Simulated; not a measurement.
# Co2N2, PBE: a self-consistent calculation at fixed positions

Program: an electronic-structure code (development build), plane waves with its own PAW datasets. The cell is a known structure type with other elements put in, at an estimated volume. It was generated, and needn't be a real material.

## Input

Lengths are in Å, energies in eV and positions fractional. Keys for the starting density, mixing and convergence are left out.

```yaml
crystal:
  lattice:
    - [0.0, 4.020932, 4.020932]
    - [2.010466, 0.0, 2.010466]
    - [2.010466, 2.010466, 0.0]
  atoms:
    - { symbol: Co, position: [0.25, 0.5, 0.5], spin: 2.17, spin_axis: [-0.50945, 0.72463, 0.46408] }
    - { symbol: "N", position: [0.0, 0.0, 0.0] }
    - { symbol: Co, position: [0.75, 0.5, 0.5], spin: 2.17, spin_axis: [0.80637, 0.21376, 0.55142] }
    - { symbol: "N", position: [0.5, 0.0, 0.0] }
kpoints:
  mp_grid: { grid: [4, 8, 8], shift: [0.0, 0.0, 0.0] }
magnetization:
  noncollinear: true
  spin_orbit: false
scf:
  occupations: { method: fermi_dirac }
hamiltonian:
  pseudopotentials: { kind: paw }
  xc: pbe
basis:
  ecutwfc: 420
```

## Result

The moments were held by a constraint that the input above leaves out: spin_locking {"lock_directions": true}.

- Free energy: -11018.3809 eV per cell, -2754.5952 eV per atom (its zero depends on the PAW datasets)
- Energy extrapolated to zero smearing: -11018.2963 eV per cell
- Valence electrons: 44
- k-points at the start of the run: 256 (the crystal's symmetry wasn't imposed)
- Spin: spinor wavefunctions, with every site's spin moment under 0.01 μB

Electrons near each atom are the smooth valence density's integral over a sphere (radii in Å: Co 1.39, N 1.02). The spheres may overlap, only waves up to 11 Å⁻¹ are summed, and the values aren't ionic charges.

| Atom | Electrons |
|---|---|
| Co 1 | 17.40 |
| N 2 | 4.92 |
| Co 3 | 17.40 |
| N 4 | 4.92 |

Long-wave Fourier components of the smooth valence density, as its integral over the cell times exp(-iG·r), in electrons:

| h k l | d, Å | Re | Im |
|---|---|---|---|
| 0 0 1 | 2.321 | -16.4 | 0.00 |
| 0 1 0 | 2.321 | -16.4 | 0.00 |
| 2 0 0 | 2.321 | -16.4 | 0.00 |
| 2 1 1 | 2.321 | -16.4 | 0.00 |
| 0 1 1 | 2.010 | 23.3 | 0.00 |
| 2 0 1 | 2.010 | 23.3 | 0.00 |
| 2 1 0 | 2.010 | 23.3 | 0.00 |
| 0 1 -1 | 1.422 | 15.0 | 0.00 |
| 2 0 -1 | 1.422 | 15.0 | 0.00 |
| 2 1 2 | 1.422 | 15.0 | 0.00 |
| 2 -1 0 | 1.422 | 15.0 | 0.00 |
| 2 2 1 | 1.422 | 15.0 | 0.00 |
| 4 1 1 | 1.422 | 15.0 | 0.00 |
| 0 1 2 | 1.212 | -9.36 | 0.00 |
